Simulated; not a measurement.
# Cl6Am2, r2SCAN: a self-consistent calculation at fixed positions

Program: an electronic-structure code (development build), plane waves with its own PAW datasets. The cell matches entry 2106266 of the Crystallography Open Database, at 1.026 times its volume per atom.

## Input

Lengths are in Å, energies in eV and positions fractional. Keys for the starting density, mixing and convergence are left out.

```yaml
crystal:
  lattice:
    - [7.445967, 0.0, 0.0]
    - [-3.722984, 6.448397, 0.0]
    - [0.0, 0.0, 4.250516]
  atoms:
    - { symbol: Cl, position: [0.3877, 0.3019, 0.25] }
    - { symbol: Cl, position: [0.0858, 0.3877, 0.75] }
    - { symbol: Cl, position: [0.6981, 0.0858, 0.25] }
    - { symbol: Cl, position: [0.6123, 0.6981, 0.75] }
    - { symbol: Cl, position: [0.9142, 0.6123, 0.25] }
    - { symbol: Cl, position: [0.3019, 0.9142, 0.75] }
    - { symbol: Am, position: [0.3333, 0.6667, 0.25] }
    - { symbol: Am, position: [0.6666, 0.3333, 0.75] }
kpoints:
  mp_grid: { grid: [3, 3, 4], shift: [0.0, 0.0, 0.5] }
magnetization:
  spin_polarized: false
scf:
  occupations: { method: cold, width: 0.044 }
  lower_state_search: standard
hamiltonian:
  pseudopotentials: { kind: paw }
  xc: r2scan
basis:
  ecutwfc: 500
```

## Result

- Free energy: -37752.7839 eV per cell, -4719.0980 eV per atom (its zero depends on the PAW datasets)
- Energy extrapolated to zero smearing: -37752.7839 eV per cell
- Valence electrons: 76
- k-points at the start of the run: 10
- Spin: not polarised

Electrons near each atom are the smooth valence density's integral over a sphere (radii in Å: Cl 1.28, Am 1.40). The spheres may overlap, only waves up to 11 Å⁻¹ are summed, and the values aren't ionic charges.

| Atom | Electrons |
|---|---|
| Cl 1 | 6.26 |
| Cl 2 | 6.26 |
| Cl 3 | 6.26 |
| Cl 4 | 6.26 |
| Cl 5 | 6.26 |
| Cl 6 | 6.26 |
| Am 7 | 14.11 |
| Am 8 | 14.11 |

Long-wave Fourier components of the smooth valence density, as the integral over the cell of the density times exp(-iG·r), in electrons:

| h k l | d, Å | Re | Im |
|---|---|---|---|
| 0 1 0 | 6.448 | -16.7 | -0.01 |
| 1 -1 0 | 6.448 | -16.7 | 0.02 |
| 1 0 0 | 6.448 | -16.7 | 0.00 |
| 1 -2 0 | 3.723 | 10.7 | -0.02 |
| 1 1 0 | 3.723 | 10.7 | 0.00 |
| 2 -1 0 | 3.723 | 10.7 | -0.02 |
| 0 1 1 | 3.549 | 10.3 | -0.01 |
| 0 1 -1 | 3.549 | -10.3 | 0.01 |
| 1 -1 1 | 3.549 | 10.3 | 0.00 |
| 1 -1 -1 | 3.549 | -10.3 | 0.00 |
| 1 0 1 | 3.549 | -10.3 | 0.01 |
| 1 0 -1 | 3.549 | 10.3 | -0.01 |
| 0 2 0 | 3.224 | -10.3 | 0.00 |
| 2 -2 0 | 3.224 | -10.3 | 0.01 |

This state isn't known to be the ground state.
